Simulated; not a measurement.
# Cu2Cl6Cs2, PBEsol +U: a self-consistent calculation at fixed positions

Program: an electronic-structure code (development build), plane waves with its own PAW datasets. The cell is a known structure type with other elements put in, at an estimated volume. It was generated, and needn't be a real material.

## Input

Lengths are in Å, energies in eV and positions fractional. Keys for the starting density, mixing and convergence are left out.

```yaml
crystal:
  lattice:
    - [4.88757468, 0.0, 0.0]
    - [0.0, 4.88757468, 0.0]
    - [0.0, 0.0, 9.77514937]
  atoms:
    - { symbol: Cu, position: [0.0, 0.0, 0.0], spin: 1.0 }
    - { symbol: Cu, position: [0.0, 0.0, 0.5], spin: 1.0 }
    - { symbol: Cl, position: [0.5, 0.0, 0.0] }
    - { symbol: Cl, position: [0.5, 0.0, 0.5] }
    - { symbol: Cl, position: [0.0, 0.5, 0.0] }
    - { symbol: Cl, position: [0.0, 0.5, 0.5] }
    - { symbol: Cl, position: [0.0, 0.0, 0.25] }
    - { symbol: Cl, position: [0.0, 0.0, 0.75] }
    - { symbol: Cs, position: [0.5, 0.5, 0.25] }
    - { symbol: Cs, position: [0.5, 0.5, 0.75] }
kpoints:
  mp_grid: { grid: [4, 4, 2], shift: [0.5, 0.5, 0.5] }
magnetization:
  spin_polarized: true
scf:
  occupations: { method: fermi_dirac, width: 0.0946 }
hamiltonian:
  pseudopotentials: { kind: paw }
  xc: pbesol
  hubbard:
    projectors: all-electron-ortho-atomic
    sites: [{ species: Cu, l: d, u_eff: 5.55 }]
basis:
  ecutwfc: 420
```

## Result

- Free energy: -30723.3926 eV per cell, -3072.3393 eV per atom (its zero depends on the PAW datasets)
- Energy extrapolated to zero smearing: -30723.3326 eV per cell
- Valence electrons: 98
- k-points at the start of the run: 3
- Spin: collinear, with every site's spin moment under 0.01 μB

Electrons near each atom are the smooth valence density's integral over a sphere (radii in Å: Cu 1.40, Cl 1.28, Cs 1.40). The spheres may overlap, only waves up to 11 Å⁻¹ are summed, and the values aren't ionic charges.

| Atom | Electrons |
|---|---|
| Cu 1 | 18.38 |
| Cu 2 | 18.38 |
| Cl 3 | 6.18 |
| Cl 4 | 6.18 |
| Cl 5 | 6.18 |
| Cl 6 | 6.18 |
| Cl 7 | 6.18 |
| Cl 8 | 6.18 |
| Cs 9 | 6.69 |
| Cs 10 | 6.69 |

Long-wave Fourier components of the smooth valence density, as the integral over the cell of the density times exp(-iG·r), in electrons:

| h k l | d, Å | Re | Im |
|---|---|---|---|
| 0 0 2 | 4.888 | 33.0 | 0.00 |
| 0 1 0 | 4.888 | 33.0 | 0.00 |
| 1 0 0 | 4.888 | 33.0 | 0.00 |
| 0 1 2 | 3.456 | 29.9 | 0.00 |
| 0 1 -2 | 3.456 | 29.9 | 0.00 |
| 1 0 2 | 3.456 | 29.9 | 0.00 |
| 1 0 -2 | 3.456 | 29.9 | 0.00 |
| 1 1 0 | 3.456 | 29.9 | 0.00 |
| 1 -1 0 | 3.456 | 29.9 | 0.00 |
| 1 1 2 | 2.822 | 3.98 | 0.00 |
| 1 1 -2 | 2.822 | 3.98 | 0.00 |
| 1 -1 2 | 2.822 | 3.98 | 0.00 |
| 1 -1 -2 | 2.822 | 3.98 | 0.00 |
| 0 0 4 | 2.444 | 44.0 | 0.00 |

This state isn't known to be the ground state.
